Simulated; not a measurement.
# SnSe4Cu2Hg, r2SCAN: a self-consistent calculation at fixed positions

Program: an electronic-structure code (development build), plane waves with its own PAW datasets. The cell is strained, with displaced atoms. It was generated, and needn't be a real material.

## Input

Lengths are in Å, energies in eV and positions fractional. Keys for the starting density, mixing and convergence are left out.

```yaml
crystal:
  lattice:
    - [0.04091, 5.933991, -0.113648]
    - [5.889545, 0.04091, 0.011829]
    - [2.953642, 3.098762, -5.666849]
  atoms:
    - { symbol: Sn, position: [0.484816, 0.469521, 0.027907] }
    - { symbol: Se, position: [0.394147, 0.379364, 0.735822] }
    - { symbol: Se, position: [0.564603, 0.094728, 0.304401] }
    - { symbol: Se, position: [0.932058, 0.896961, 0.697767] }
    - { symbol: Se, position: [0.108272, 0.613394, 0.256006] }
    - { symbol: Cu, position: [0.754715, 0.235564, 0.510322] }
    - { symbol: Cu, position: [0.227527, 0.711257, 0.495768] }
    - { symbol: Hg, position: [0.022606, 0.971004, 0.960784] }
kpoints:
  mp_grid: { grid: [4, 4, 3], shift: [0.0, 0.0, 0.0] }
magnetization:
  spin_polarized: false
scf:
  occupations: { method: fermi_dirac, width: 0.0116 }
  lower_state_search: "off"
hamiltonian:
  pseudopotentials: { kind: paw }
  xc: r2scan
basis:
  ecutwfc: 500
```

## Result

- Free energy: -55043.0549 eV per cell, -6880.3819 eV per atom (its zero depends on the PAW datasets)
- Energy extrapolated to zero smearing: -55043.0548 eV per cell
- Valence electrons: 136
- k-points at the start of the run: 26
- Spin: not polarised

Electrons near each atom are the smooth valence density's integral over a sphere (radii in Å: Sn 1.40, Se 1.40, Cu 1.40, Hg 1.40). The spheres may overlap, only waves up to 11 Å⁻¹ are summed, and the values aren't ionic charges.

| Atom | Electrons |
|---|---|
| Sn 1 | 12.25 |
| Se 2 | 15.12 |
| Se 3 | 15.10 |
| Se 4 | 15.23 |
| Se 5 | 15.24 |
| Cu 6 | 18.52 |
| Cu 7 | 18.63 |
| Hg 8 | 18.72 |

Long-wave Fourier components of the smooth valence density, as the integral over the cell of the density times exp(-iG·r), in electrons:

| h k l | d, Å | Re | Im |
|---|---|---|---|
| 0 0 1 | 5.613 | -17.9 | 2.87 |
| 1 0 1 | 5.330 | 1.37 | 2.23 |
| 0 1 0 | 5.225 | 4.94 | 0.55 |
| 0 1 1 | 5.205 | 5.41 | 7.92 |
| 1 0 0 | 5.161 | 8.12 | -9.29 |
| 1 1 1 | 4.208 | -6.88 | 6.64 |
| 1 -1 0 | 4.150 | -8.15 | -9.07 |
| 1 1 2 | 3.407 | 52.1 | -34.9 |
| 1 -1 1 | 3.386 | 53.2 | 39.3 |
| 1 1 0 | 3.328 | 50.1 | 52.5 |
| 1 -1 -1 | 3.289 | 48.6 | -51.9 |
| 1 0 2 | 3.222 | 8.73 | 2.96 |
| 0 1 -1 | 3.165 | -1.55 | -3.39 |
| 0 1 2 | 3.152 | 5.28 | 9.82 |

This state isn't known to be the ground state.
